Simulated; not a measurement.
# Bi2N9PbSc2, r2SCAN: a self-consistent calculation at fixed positions

Program: an electronic-structure code (development build), plane waves with its own PAW datasets. The cell is a known structure type with other elements put in, then strained and with its atoms displaced. It was generated, and needn't be a real material.

## Input

Lengths are in Å, energies in eV and positions fractional. Keys for the starting density, mixing and convergence are left out.

```yaml
crystal:
  lattice:
    - [-2.754858, 2.896166, 0.050752]
    - [2.733789, 0.214428, 13.636632]
    - [2.807152, 2.948356, 0.030438]
  atoms:
    - { symbol: Bi, position: [0.188928, 0.401532, 0.787616] }
    - { symbol: Bi, position: [0.78756, 0.592484, 0.192292] }
    - { symbol: "N", position: [0.247602, 0.495328, 0.250235] }
    - { symbol: "N", position: [0.504276, 0.995243, 0.505878] }
    - { symbol: Pb, position: [0.981856, 0.002078, 0.997233] }
    - { symbol: "N", position: [0.095712, 0.177939, 0.403042] }
    - { symbol: "N", position: [0.40247, 0.820397, 0.103854] }
    - { symbol: Sc, position: [0.420607, 0.824151, 0.591444] }
    - { symbol: Sc, position: [0.589795, 0.17736, 0.39439] }
    - { symbol: "N", position: [0.321435, 0.650241, 0.673718] }
    - { symbol: "N", position: [0.68002, 0.351944, 0.316095] }
    - { symbol: "N", position: [0.896344, 0.823381, 0.591788] }
    - { symbol: "N", position: [0.583061, 0.177988, 0.906546] }
    - { symbol: "N", position: [0.761708, 0.50142, 0.740027] }
kpoints:
  mp_grid: { grid: [5, 2, 5], shift: [0.5, 0.0, 0.0] }
magnetization:
  spin_polarized: false
scf:
  occupations: { method: fermi_dirac, width: 0.079 }
  lower_state_search: "off"
hamiltonian:
  pseudopotentials: { kind: paw }
  xc: r2scan
basis:
  ecutwfc: 500
```

## Result

- Free energy: -44466.4584 eV per cell, -3176.1756 eV per atom (its zero depends on the PAW datasets)
- Energy extrapolated to zero smearing: -44466.2852 eV per cell
- Valence electrons: 111
- k-points at the start of the run: 26
- Spin: not polarised

Electrons near each atom are the smooth valence density's integral over a sphere (radii in Å: Bi 1.40, N 1.02, Pb 1.40, Sc 1.40). The spheres may overlap, only waves up to 11 Å⁻¹ are summed, and the values aren't ionic charges.

| Atom | Electrons |
|---|---|
| Bi 1 | 12.58 |
| Bi 2 | 12.59 |
| N 3 | 4.59 |
| N 4 | 4.44 |
| Pb 5 | 11.70 |
| N 6 | 4.58 |
| N 7 | 4.53 |
| Sc 8 | 10.45 |
| Sc 9 | 10.37 |
| N 10 | 4.30 |
| N 11 | 4.31 |
| N 12 | 4.58 |
| N 13 | 4.55 |
| N 14 | 4.60 |

Long-wave Fourier components of the smooth valence density, as its integral over the cell times exp(-iG·r), in electrons:

| h k l | d, Å | Re | Im |
|---|---|---|---|
| 0 1 0 | 13.643 | -3.01 | -0.57 |
| 0 2 0 | 6.821 | 9.28 | 0.64 |
| 0 3 0 | 4.548 | -14.2 | 0.05 |
| 0 1 1 | 4.029 | -6.05 | -0.38 |
| 0 0 1 | 4.013 | -5.25 | -0.32 |
| 1 0 0 | 3.963 | -5.34 | 1.91 |
| 1 -1 0 | 3.936 | -5.66 | 1.99 |
| 0 2 1 | 3.731 | -1.62 | -1.50 |
| 0 1 -1 | 3.693 | 0.20 | -0.38 |
| 1 1 0 | 3.688 | -2.22 | -0.59 |
| 1 -2 0 | 3.623 | 0.25 | 1.09 |
| 0 4 0 | 3.411 | -6.81 | -0.44 |
| 0 3 1 | 3.282 | 28.6 | 2.10 |
| 1 2 0 | 3.260 | 29.1 | 2.28 |

This state isn't known to be the ground state.
